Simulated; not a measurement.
# Cu3O4Sn3P, PBE: a self-consistent calculation at fixed positions

Program: an electronic-structure code (development build), plane waves with its own PAW datasets. The cell is a known structure type with other elements put in, at an estimated volume. It was generated, and needn't be a real material.

## Input

Lengths are in Å, energies in eV and positions fractional. Keys for the starting density, mixing and convergence are left out.

```yaml
crystal:
  lattice:
    - [6.06770199, 3.50318608, 1.59828511]
    - [-6.06770199, 3.50318608, 1.59828511]
    - [0.0, -7.00638122, 1.59828511]
  atoms:
    - { symbol: Cu, position: [0.6333, 0.6295, 0.2732], spin: 1.0 }
    - { symbol: Cu, position: [0.2732, 0.6333, 0.6295], spin: 1.0 }
    - { symbol: Cu, position: [0.6295, 0.2732, 0.6333], spin: 1.0 }
    - { symbol: O, position: [0.183, 0.181, 0.978] }
    - { symbol: O, position: [0.978, 0.183, 0.181] }
    - { symbol: O, position: [0.181, 0.978, 0.183] }
    - { symbol: Sn, position: [0.363, 0.488, 0.824] }
    - { symbol: Sn, position: [0.824, 0.363, 0.488] }
    - { symbol: Sn, position: [0.488, 0.824, 0.363] }
    - { symbol: O, position: [0.648, 0.648, 0.648] }
    - { symbol: P, position: [0.0, 0.0, 0.0] }
kpoints:
  mp_grid: { grid: [4, 4, 4], shift: [0.5, 0.5, 0.5] }
magnetization:
  spin_polarized: true
scf:
  occupations: { method: fermi_dirac }
hamiltonian:
  pseudopotentials: { kind: paw }
  xc: pbe
basis:
  ecutwfc: 420
```

## Result

- Free energy: -40965.2066 eV per cell, -3724.1097 eV per atom (its zero depends on the PAW datasets)
- Energy extrapolated to zero smearing: -40965.1801 eV per cell
- Valence electrons: 128
- k-points at the start of the run: 12
- Spin: collinear, with every site's spin moment under 0.01 μB

Electrons near each atom are the smooth valence density's integral over a sphere (radii in Å: Cu 1.40, O 0.95, Sn 1.40, P 1.39). The spheres may overlap, only waves up to 11 Å⁻¹ are summed, and the values aren't ionic charges.

| Atom | Electrons |
|---|---|
| Cu 1 | 18.83 |
| Cu 2 | 18.83 |
| Cu 3 | 18.83 |
| O 4 | 5.86 |
| O 5 | 5.86 |
| O 6 | 5.86 |
| Sn 7 | 12.48 |
| Sn 8 | 12.48 |
| Sn 9 | 12.48 |
| O 10 | 5.66 |
| P 11 | 9.23 |

Long-wave Fourier components of the smooth valence density, as its integral over the cell times exp(-iG·r), in electrons:

| h k l | d, Å | Re | Im |
|---|---|---|---|
| 1 -1 0 | 6.068 | 4.40 | 15.0 |
| 0 1 -1 | 6.068 | 4.40 | 15.0 |
| 1 0 -1 | 6.068 | 4.40 | -15.0 |
| 0 1 0 | 4.362 | -27.9 | 3.80 |
| 1 0 0 | 4.362 | -27.9 | 3.80 |
| 0 0 1 | 4.362 | -27.9 | 3.80 |
| 1 1 -1 | 3.542 | 31.2 | -17.7 |
| 1 -1 1 | 3.542 | 31.2 | -17.7 |
| 1 -1 -1 | 3.542 | 31.2 | 17.7 |
| 1 -2 1 | 3.503 | -20.0 | 33.0 |
| 2 -1 -1 | 3.503 | -20.0 | -33.0 |
| 1 1 -2 | 3.503 | -20.0 | 33.0 |
| 0 2 -1 | 3.059 | 19.0 | -2.29 |
| 1 -2 0 | 3.059 | 20.1 | -22.9 |

This state isn't known to be the ground state.
